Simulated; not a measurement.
# Si2YPt2, PBE: a self-consistent calculation at fixed positions

Program: an electronic-structure code (development build), plane waves with its own PAW datasets. The cell is a known structure type with other elements put in, at an estimated volume. It was generated, and needn't be a real material.

## Input

Lengths are in Å, energies in eV and positions fractional. Keys for the starting density, mixing and convergence are left out.

```yaml
crystal:
  lattice:
    - [0.0, 4.139352, 0.0]
    - [4.139352, 0.0, 0.0]
    - [2.069676, 2.069676, -4.77118]
  atoms:
    - { symbol: Si, position: [0.375, 0.375, 0.25] }
    - { symbol: Si, position: [0.625, 0.625, 0.75] }
    - { symbol: "Y", position: [0.0, 0.0, 0.0] }
    - { symbol: Pt, position: [0.75, 0.25, 0.5] }
    - { symbol: Pt, position: [0.25, 0.75, 0.5] }
kpoints:
  mp_grid: { grid: [5, 5, 4], shift: [0.0, 0.0, 0.0] }
magnetization:
  spin_polarized: false
scf:
  occupations: { method: fermi_dirac }
  lower_state_search: "off"
hamiltonian:
  pseudopotentials: { kind: paw }
  xc: pbe
basis:
  ecutwfc: 420
```

## Result

- Free energy: -30171.2099 eV per cell, -6034.2420 eV per atom (its zero depends on the PAW datasets)
- Energy extrapolated to zero smearing: -30171.1716 eV per cell
- Valence electrons: 55
- k-points at the start of the run: 33
- Spin: not polarised

Electrons near each atom are the smooth valence density's integral over a sphere (radii in Å: Si 1.40, Y 1.40, Pt 1.40). The spheres may overlap, only waves up to 11 Å⁻¹ are summed, and the values aren't ionic charges.

| Atom | Electrons |
|---|---|
| Si 1 | 4.05 |
| Si 2 | 4.05 |
| Y 3 | 8.89 |
| Pt 4 | 17.39 |
| Pt 5 | 17.39 |

Long-wave Fourier components of the smooth valence density, as its integral over the cell times exp(-iG·r), in electrons:

| h k l | d, Å | Re | Im |
|---|---|---|---|
| 0 0 1 | 4.771 | -21.2 | 0.00 |
| 0 1 0 | 3.797 | 4.05 | 0.00 |
| 0 1 1 | 3.797 | 4.05 | 0.00 |
| 1 0 0 | 3.797 | 4.05 | 0.00 |
| 1 0 1 | 3.797 | 4.05 | 0.00 |
| 1 1 1 | 2.927 | -14.2 | 0.00 |
| 1 -1 0 | 2.927 | -14.2 | 0.00 |
| 0 1 2 | 2.522 | 4.94 | 0.00 |
| 0 1 -1 | 2.522 | 4.94 | 0.00 |
| 1 0 2 | 2.522 | 4.94 | 0.00 |
| 1 0 -1 | 2.522 | 4.94 | 0.00 |
| 1 1 0 | 2.495 | 21.9 | 0.00 |
| 1 1 2 | 2.495 | 21.9 | 0.00 |
| 1 -1 1 | 2.495 | 21.9 | 0.00 |

This state isn't known to be the ground state.
